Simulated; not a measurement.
# Tl2In2Se4, r2SCAN: a self-consistent calculation at fixed positions

Program: an electronic-structure code (development build), plane waves with its own PAW datasets. The cell is a known structure type with other elements put in, at an estimated volume. It was generated, and needn't be a real material.

## Input

Lengths are in Å, energies in eV and positions fractional. Keys for the starting density, mixing and convergence are left out.

```yaml
crystal:
  lattice:
    - [-4.098416, 4.098416, 3.464884]
    - [4.098416, -4.098416, 3.464884]
    - [4.098416, 4.098416, -3.464884]
  atoms:
    - { symbol: Tl, position: [0.25, 0.25, 0.0] }
    - { symbol: Tl, position: [0.75, 0.75, 0.0] }
    - { symbol: In, position: [0.75, 0.25, 0.5] }
    - { symbol: In, position: [0.25, 0.75, 0.5] }
    - { symbol: Se, position: [0.6813, 0.1813, 0.8626] }
    - { symbol: Se, position: [0.1813, 0.3187, 0.5] }
    - { symbol: Se, position: [0.3187, 0.8187, 0.1374] }
    - { symbol: Se, position: [0.8187, 0.6813, 0.5] }
kpoints:
  mp_grid: { grid: [4, 4, 3], shift: [0.0, 0.0, 0.5] }
magnetization:
  spin_polarized: false
scf:
  occupations: { method: gaussian, width: 0.1694 }
  lower_state_search: "off"
hamiltonian:
  pseudopotentials: { kind: paw }
  xc: r2scan
basis:
  ecutwfc: 500
```

## Result

- Free energy: -56058.4401 eV per cell, -7007.3050 eV per atom (its zero depends on the PAW datasets)
- Energy extrapolated to zero smearing: -56058.4401 eV per cell
- Valence electrons: 116
- k-points at the start of the run: 17
- Spin: not polarised

Electrons near each atom are the smooth valence density's integral over a sphere (radii in Å: Tl 1.40, In 1.40, Se 1.40). The spheres may overlap, only waves up to 11 Å⁻¹ are summed, and the values aren't ionic charges.

| Atom | Electrons |
|---|---|
| Tl 1 | 11.15 |
| Tl 2 | 11.15 |
| In 3 | 11.31 |
| In 4 | 11.31 |
| Se 5 | 14.95 |
| Se 6 | 14.95 |
| Se 7 | 14.95 |
| Se 8 | 14.95 |

Long-wave Fourier components of the smooth valence density, as its integral over the cell times exp(-iG·r), in electrons:

| h k l | d, Å | Re | Im |
|---|---|---|---|
| 0 0 1 | 5.796 | -10.3 | 0.00 |
| 1 -1 0 | 5.796 | -10.3 | 0.00 |
| 1 -1 1 | 4.098 | 3.24 | 0.00 |
| 1 -1 -1 | 4.098 | 3.24 | 0.00 |
| 1 1 -1 | 3.465 | 15.1 | 0.00 |
| 0 1 1 | 3.240 | 31.7 | 0.00 |
| 0 1 -2 | 3.240 | -31.7 | 0.00 |
| 1 0 1 | 3.240 | -31.7 | 0.00 |
| 1 0 -2 | 3.240 | 31.7 | 0.00 |
| 1 -2 0 | 3.240 | -31.7 | 0.00 |
| 1 -2 1 | 3.240 | 31.7 | 0.00 |
| 2 -1 0 | 3.240 | 31.7 | 0.00 |
| 2 -1 -1 | 3.240 | -31.7 | 0.00 |
| 0 2 -1 | 2.974 | -6.42 | 0.00 |

This state isn't known to be the ground state.
